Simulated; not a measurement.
# NbCrF6, r2SCAN: a self-consistent calculation at fixed positions

Program: an electronic-structure code (development build), plane waves with its own PAW datasets. The cell matches entry 4030623 of the Crystallography Open Database, at 1.028 times its volume per atom.

## Input

Lengths are in Å, energies in eV and positions fractional. Keys for the starting density, mixing and convergence are left out.

```yaml
crystal:
  lattice:
    - [-2.79585026, 2.79585026, 4.26578865]
    - [2.79585026, -2.79585026, 4.26578865]
    - [2.79585026, 2.79585026, -4.26578865]
  atoms:
    - { symbol: Nb, position: [0.0, 0.0, 0.0], spin: 1.0 }
    - { symbol: Cr, position: [0.5, 0.5, 0.0], spin: -3.0 }
    - { symbol: F, position: [0.244, 0.244, 0.488] }
    - { symbol: F, position: [0.244, 0.756, 0.0] }
    - { symbol: F, position: [0.756, 0.756, 0.512] }
    - { symbol: F, position: [0.756, 0.244, 0.0] }
    - { symbol: F, position: [0.216, 0.216, 0.0] }
    - { symbol: F, position: [0.784, 0.784, 0.0] }
kpoints:
  mp_grid: { grid: [4, 4, 5], shift: [0.0, 0.0, 0.0] }
magnetization:
  spin_polarized: true
scf:
  occupations: { method: fermi_dirac, width: 0.0372 }
hamiltonian:
  pseudopotentials: { kind: paw }
  xc: r2scan
basis:
  ecutwfc: 500
```

## Result

- Free energy: -12811.2137 eV per cell, -1601.4017 eV per atom (its zero depends on the PAW datasets)
- Energy extrapolated to zero smearing: -12811.2110 eV per cell
- Valence electrons: 69
- k-points at the start of the run: 27
- Spin: collinear
- Total spin moment of the cell: about -3.1 μB

Electrons near each atom are the smooth valence density's integral over a sphere (radii in Å: Nb 1.40, Cr 1.40, F 0.96). The spheres may overlap, only waves up to 11 Å⁻¹ are summed, and the values aren't ionic charges. The spin moments are the program's own, from other spheres that don't overlap.

| Atom | Electrons | Spin moment, μB |
|---|---|---|
| Nb 1 | 12.55 | 0.39 |
| Cr 2 | 13.14 | -3.17 |
| F 3 | 6.82 | 0.02 |
| F 4 | 6.82 | 0.02 |
| F 5 | 6.82 | 0.02 |
| F 6 | 6.82 | 0.02 |
| F 7 | 6.81 | -0.03 |
| F 8 | 6.81 | -0.03 |

Long-wave Fourier components of the smooth valence density, as its integral over the cell times exp(-iG·r), in electrons:

| h k l | d, Å | Re | Im |
|---|---|---|---|
| 0 1 0 | 4.677 | 1.59 | 0.00 |
| 0 1 -1 | 4.677 | 1.59 | 0.00 |
| 1 0 0 | 4.677 | 1.59 | 0.00 |
| 1 0 -1 | 4.677 | 1.59 | 0.00 |
| 1 1 -1 | 4.266 | 33.5 | 0.00 |
| 0 0 1 | 3.954 | 31.3 | 0.00 |
| 1 -1 0 | 3.954 | 31.3 | 0.00 |
| 0 2 -1 | 2.900 | 5.76 | 0.00 |
| 1 1 0 | 2.900 | 5.76 | 0.00 |
| 1 1 -2 | 2.900 | 5.76 | 0.00 |
| 2 0 -1 | 2.900 | 5.76 | 0.00 |
| 1 -1 1 | 2.796 | 4.58 | 0.00 |
| 1 -1 -1 | 2.796 | 4.58 | 0.00 |
| 1 2 -2 | 2.535 | -7.94 | 0.00 |

This state isn't known to be the ground state.
